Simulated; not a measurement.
# Cu5Ho, PBE: a self-consistent calculation at fixed positions

Program: an electronic-structure code (development build), plane waves with its own PAW datasets. The cell is a known structure type with other elements put in, then strained and with its atoms displaced. It was generated, and needn't be a real material.

## Input

Lengths are in Å, energies in eV and positions fractional. Keys for the starting density, mixing and convergence are left out.

```yaml
crystal:
  lattice:
    - [0.034069, 3.577019, 3.611992]
    - [3.651743, 0.014359, 3.631701]
    - [3.589436, 3.534422, 0.076667]
  atoms:
    - { symbol: Cu, position: [0.666804, 0.558575, 0.644397] }
    - { symbol: Cu, position: [0.139164, 0.635205, 0.656365] }
    - { symbol: Cu, position: [0.593841, 0.616219, 0.126882] }
    - { symbol: Cu, position: [0.630348, 0.098518, 0.641884] }
    - { symbol: Ho, position: [0.966083, 0.016099, 0.018462] }
    - { symbol: Cu, position: [0.254174, 0.266058, 0.262905] }
kpoints:
  mp_grid: { grid: [4, 4, 5], shift: [0.0, 0.0, 0.0] }
magnetization:
  spin_polarized: false
scf:
  occupations: { method: fermi_dirac }
  lower_state_search: "off"
hamiltonian:
  pseudopotentials: { kind: paw }
  xc: pbe
basis:
  ecutwfc: 420
```

## Result

- Free energy: -44443.2221 eV per cell, -7407.2037 eV per atom (its zero depends on the PAW datasets)
- Energy extrapolated to zero smearing: -44442.8503 eV per cell
- Valence electrons: 116
- k-points at the start of the run: 42
- Spin: not polarised

Electrons near each atom are the smooth valence density's integral over a sphere (radii in Å: Cu 1.40, Ho 1.40). The spheres may overlap, only waves up to 11 Å⁻¹ are summed, and the values aren't ionic charges.

| Atom | Electrons |
|---|---|
| Cu 1 | 18.68 |
| Cu 2 | 18.63 |
| Cu 3 | 18.69 |
| Cu 4 | 18.67 |
| Ho 5 | 19.05 |
| Cu 6 | 18.29 |

Long-wave Fourier components of the smooth valence density, as the integral over the cell of the density times exp(-iG·r), in electrons:

| h k l | d, Å | Re | Im |
|---|---|---|---|
| 1 1 1 | 4.179 | -3.77 | -4.86 |
| 0 1 0 | 4.157 | -10.4 | 1.66 |
| 1 0 0 | 4.128 | -7.00 | 9.74 |
| 0 0 1 | 4.062 | -3.22 | 9.30 |
| 0 1 1 | 3.603 | -1.74 | 0.74 |
| 1 1 0 | 3.582 | 6.13 | 4.04 |
| 1 0 1 | 3.548 | -7.07 | 3.55 |
| 1 2 1 | 2.575 | 24.7 | -15.3 |
| 2 1 1 | 2.541 | 25.1 | 13.6 |
| 1 -1 0 | 2.538 | 21.8 | 1.15 |
| 1 1 2 | 2.518 | 22.9 | -15.0 |
| 1 0 -1 | 2.507 | 24.6 | -0.50 |
| 0 1 -1 | 2.501 | 23.6 | 4.02 |
| 0 2 1 | 2.186 | 23.7 | 26.7 |

This state isn't known to be the ground state. Spin polarisation was switched off, and a magnetic state may lie much lower.
